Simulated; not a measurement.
# Pt3Gd, PBE: a self-consistent calculation at fixed positions

Program: an electronic-structure code (development build), plane waves with its own PAW datasets. The cell matches entry 1523412 of the Crystallography Open Database, at 0.997 times its volume per atom.

## Input

Lengths are in Å, energies in eV and positions fractional. Keys for the starting density, mixing and convergence are left out.

```yaml
crystal:
  lattice:
    - [4.086431, 0.0, 0.0]
    - [0.0, 4.086431, 0.0]
    - [0.0, 0.0, 4.086431]
  atoms:
    - { symbol: Pt, position: [0.0, 0.5, 0.5] }
    - { symbol: Pt, position: [0.5, 0.0, 0.5] }
    - { symbol: Pt, position: [0.5, 0.5, 0.0] }
    - { symbol: Gd, position: [0.0, 0.0, 0.0] }
kpoints:
  mp_grid: { grid: [5, 5, 5], shift: [0.0, 0.0, 0.0] }
magnetization:
  spin_polarized: false
scf:
  occupations: { method: fermi_dirac }
  lower_state_search: "off"
hamiltonian:
  pseudopotentials: { kind: paw }
  xc: pbe
basis:
  ecutwfc: 420
```

## Result

- Free energy: -46897.5864 eV per cell, -11724.3966 eV per atom (its zero depends on the PAW datasets)
- Energy extrapolated to zero smearing: -46897.1340 eV per cell
- Valence electrons: 72
- k-points at the start of the run: 10
- Spin: not polarised

Electrons near each atom are the smooth valence density's integral over a sphere (radii in Å: Pt 1.40, Gd 1.40). The spheres may overlap, only waves up to 11 Å⁻¹ are summed, and the values aren't ionic charges.

| Atom | Electrons |
|---|---|
| Pt 1 | 17.02 |
| Pt 2 | 17.02 |
| Pt 3 | 17.02 |
| Gd 4 | 16.14 |

Long-wave Fourier components of the smooth valence density, as its integral over the cell times exp(-iG·r), in electrons:

| h k l | d, Å | Re | Im |
|---|---|---|---|
| 0 0 1 | 4.086 | -0.47 | 0.00 |
| 0 1 0 | 4.086 | -0.47 | 0.00 |
| 1 0 0 | 4.086 | -0.47 | 0.00 |
| 0 1 1 | 2.889 | -0.32 | 0.00 |
| 0 1 -1 | 2.889 | -0.32 | 0.00 |
| 1 0 1 | 2.889 | -0.32 | 0.00 |
| 1 0 -1 | 2.889 | -0.32 | 0.00 |
| 1 1 0 | 2.889 | -0.32 | 0.00 |
| 1 -1 0 | 2.889 | -0.32 | 0.00 |
| 1 1 1 | 2.359 | 32.9 | 0.00 |
| 1 1 -1 | 2.359 | 32.9 | 0.00 |
| 1 -1 1 | 2.359 | 32.9 | 0.00 |
| 1 -1 -1 | 2.359 | 32.9 | 0.00 |
| 0 0 2 | 2.043 | 26.6 | 0.00 |

This state isn't known to be the ground state.
